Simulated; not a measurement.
# Ag2N6C8B, a composed functional: a self-consistent calculation at fixed positions

Program: an electronic-structure code (development build), plane waves with its own PAW datasets. The cell is a crystal's, with a point defect. It was generated, and needn't be a real material.

## Input

Lengths are in Å, energies in eV and positions fractional. Keys for the starting density, mixing and convergence are left out.

```yaml
crystal:
  lattice:
    - [0.122271, 0.038384, 6.203136]
    - [4.063483, -5.126399, 3.149134]
    - [4.128431, 5.27523, -2.991917]
  atoms:
    - { symbol: Ag, position: [0.201831, 0.597705, 0.905843] }
    - { symbol: Ag, position: [0.914201, 0.39558, 0.096272] }
    - { symbol: "N", position: [0.337356, 0.735434, 0.764359] }
    - { symbol: "N", position: [0.313863, 0.260012, 0.231988] }
    - { symbol: C, position: [0.418269, 0.799703, 0.69781] }
    - { symbol: C, position: [0.521154, 0.207076, 0.289482] }
    - { symbol: "N", position: [0.017477, 0.793334, 0.154416] }
    - { symbol: "N", position: [0.669492, 0.201144, 0.841072] }
    - { symbol: "N", position: [0.02831, 0.349087, 0.718508] }
    - { symbol: "N", position: [0.649641, 0.654151, 0.271014] }
    - { symbol: C, position: [0.914969, 0.94434, 0.250351] }
    - { symbol: C, position: [0.614668, 0.056617, 0.744061] }
    - { symbol: C, position: [0.922848, 0.247446, 0.567746] }
    - { symbol: C, position: [0.620128, 0.750935, 0.437378] }
    - { symbol: C, position: [0.791591, 0.141031, 0.372416] }
    - { symbol: C, position: [0.560584, 0.865548, 0.634386] }
    - { symbol: B, position: [0.293378, 0.971826, 0.256878] }
kpoints:
  mp_grid: { grid: [4, 3, 3], shift: [0.5, 0.5, 0.0] }
magnetization:
  spin_polarized: false
scf:
  occupations: { method: fermi_dirac }
  lower_state_search: "off"
hamiltonian:
  pseudopotentials: { kind: paw }
  xc: { exchange: { rpbe: 0.34, b88: 0.66 }, correlation: vwn5 }
total_charge: -2
basis:
  ecutwfc: 420
```

## Result

- Free energy: -19861.6536 eV per cell, -1168.3326 eV per atom (its zero depends on the PAW datasets)
- Energy extrapolated to zero smearing: -19861.5262 eV per cell
- Valence electrons: 105
- k-points at the start of the run: 18
- Spin: not polarised

Electrons near each atom are the smooth valence density's integral over a sphere (radii in Å: Ag 1.40, N 1.02, C 1.06, B 1.15). The spheres may overlap, only waves up to 11 Å⁻¹ are summed, and the values aren't ionic charges.

| Atom | Electrons |
|---|---|
| Ag 1 | 18.05 |
| Ag 2 | 18.03 |
| N 3 | 5.46 |
| N 4 | 5.53 |
| C 5 | 5.10 |
| C 6 | 5.16 |
| N 7 | 5.51 |
| N 8 | 5.44 |
| N 9 | 5.29 |
| N 10 | 5.30 |
| C 11 | 5.14 |
| C 12 | 5.07 |
| C 13 | 4.77 |
| C 14 | 4.80 |
| C 15 | 4.66 |
| C 16 | 4.66 |
| B 17 | 2.28 |

Long-wave Fourier components of the smooth valence density, as its integral over the cell times exp(-iG·r), in electrons:

| h k l | d, Å | Re | Im |
|---|---|---|---|
| 0 0 1 | 6.554 | 19.7 | -2.60 |
| 0 1 0 | 6.330 | -15.3 | -0.15 |
| 1 0 0 | 5.356 | 11.0 | -0.40 |
| 1 1 -1 | 5.304 | 11.3 | 2.32 |
| 0 1 -1 | 5.217 | -13.5 | 2.04 |
| 1 1 0 | 5.036 | -1.04 | -1.94 |
| 1 0 -1 | 4.852 | 4.03 | -1.96 |
| 0 1 1 | 4.092 | -30.5 | -1.93 |
| 1 0 1 | 3.681 | 29.4 | -17.9 |
| 1 1 -2 | 3.575 | 29.9 | -16.1 |
| 1 2 -1 | 3.568 | -27.7 | 18.2 |
| 1 -1 0 | 3.531 | -30.9 | 18.3 |
| 1 1 1 | 3.336 | -4.20 | 15.8 |
| 0 0 2 | 3.277 | -14.5 | -1.27 |

This state isn't known to be the ground state.
